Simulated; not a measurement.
# Ir2O6Sr2, PBE +U: a self-consistent calculation at fixed positions

Program: an electronic-structure code (development build), plane waves with its own PAW datasets. The cell is a known structure type with other elements put in, at an estimated volume. It was generated, and needn't be a real material.

## Input

Lengths are in Å, energies in eV and positions fractional. Keys for the starting density, mixing and convergence are left out.

```yaml
crystal:
  lattice:
    - [0.0, 3.95067508, 3.95067508]
    - [3.95067508, 0.0, 3.95067508]
    - [3.95067508, 3.95067508, 0.0]
  symmetry: { detect: false, time_reversal: true }
  atoms:
    - { symbol: Ir, position: [0.0, 0.0, 0.0], spin: 5.0 }
    - { symbol: Ir, position: [0.5, 0.5, 0.5], spin: -5.0 }
    - { symbol: O, position: [0.75, 0.25, 0.25] }
    - { symbol: O, position: [0.25, 0.75, 0.75] }
    - { symbol: O, position: [0.25, 0.75, 0.25] }
    - { symbol: O, position: [0.75, 0.25, 0.75] }
    - { symbol: O, position: [0.25, 0.25, 0.75] }
    - { symbol: O, position: [0.75, 0.75, 0.25] }
    - { symbol: Sr, position: [0.25, 0.25, 0.25] }
    - { symbol: Sr, position: [0.75, 0.75, 0.75] }
kpoints:
  mp_grid: { grid: [4, 4, 4], shift: [0.0, 0.0, 0.0] }
magnetization:
  spin_polarized: true
scf:
  occupations: { method: fermi_dirac, width: 0.0945 }
hamiltonian:
  pseudopotentials: { kind: paw }
  xc: pbe
  hubbard:
    projectors: all-electron-ortho-atomic
    sites: [{ species: Ir, l: d, u_eff: 3.73 }]
basis:
  ecutwfc: 420
```

## Result

- Free energy: -34358.1449 eV per cell, -3435.8145 eV per atom (its zero depends on the PAW datasets)
- Energy extrapolated to zero smearing: -34358.0691 eV per cell
- Valence electrons: 90
- k-points at the start of the run: 36
- Spin: collinear
- Total spin moment of the cell: about -1.7 μB

Electrons near each atom are the smooth valence density's integral over a sphere (radii in Å: Ir 1.40, O 0.95, Sr 1.40). The spheres may overlap, only waves up to 11 Å⁻¹ are summed, and the values aren't ionic charges. The spin moments are the program's own, from other spheres that don't overlap.

| Atom | Electrons | Spin moment, μB |
|---|---|---|
| Ir 1 | 16.64 | -0.34 |
| Ir 2 | 16.64 | -0.34 |
| O 3 | 5.76 | -0.11 |
| O 4 | 5.76 | -0.11 |
| O 5 | 5.76 | -0.11 |
| O 6 | 5.76 | -0.11 |
| O 7 | 5.76 | -0.11 |
| O 8 | 5.76 | -0.11 |
| Sr 9 | 8.04 | -0.01 |
| Sr 10 | 8.04 | -0.01 |

Long-wave Fourier components of the smooth valence density, as the integral over the cell of the density times exp(-iG·r), in electrons:

| h k l | d, Å | Re | Im |
|---|---|---|---|
| 0 1 1 | 3.951 | 22.2 | 0.00 |
| 1 0 1 | 3.951 | 22.2 | 0.00 |
| 1 1 0 | 3.951 | 22.2 | 0.00 |
| 0 1 -1 | 2.793 | 18.1 | 0.00 |
| 1 0 -1 | 2.793 | 18.1 | 0.00 |
| 1 1 2 | 2.793 | 18.1 | 0.00 |
| 1 2 1 | 2.793 | 18.1 | 0.00 |
| 1 -1 0 | 2.793 | 18.1 | 0.00 |
| 2 1 1 | 2.793 | 18.1 | 0.00 |
| 0 0 2 | 2.281 | -13.3 | 0.00 |
| 0 2 0 | 2.281 | -13.3 | 0.00 |
| 2 0 0 | 2.281 | -13.3 | 0.00 |
| 2 2 2 | 2.281 | -13.3 | 0.00 |
| 0 2 2 | 1.975 | 33.2 | 0.00 |

This state isn't known to be the ground state.
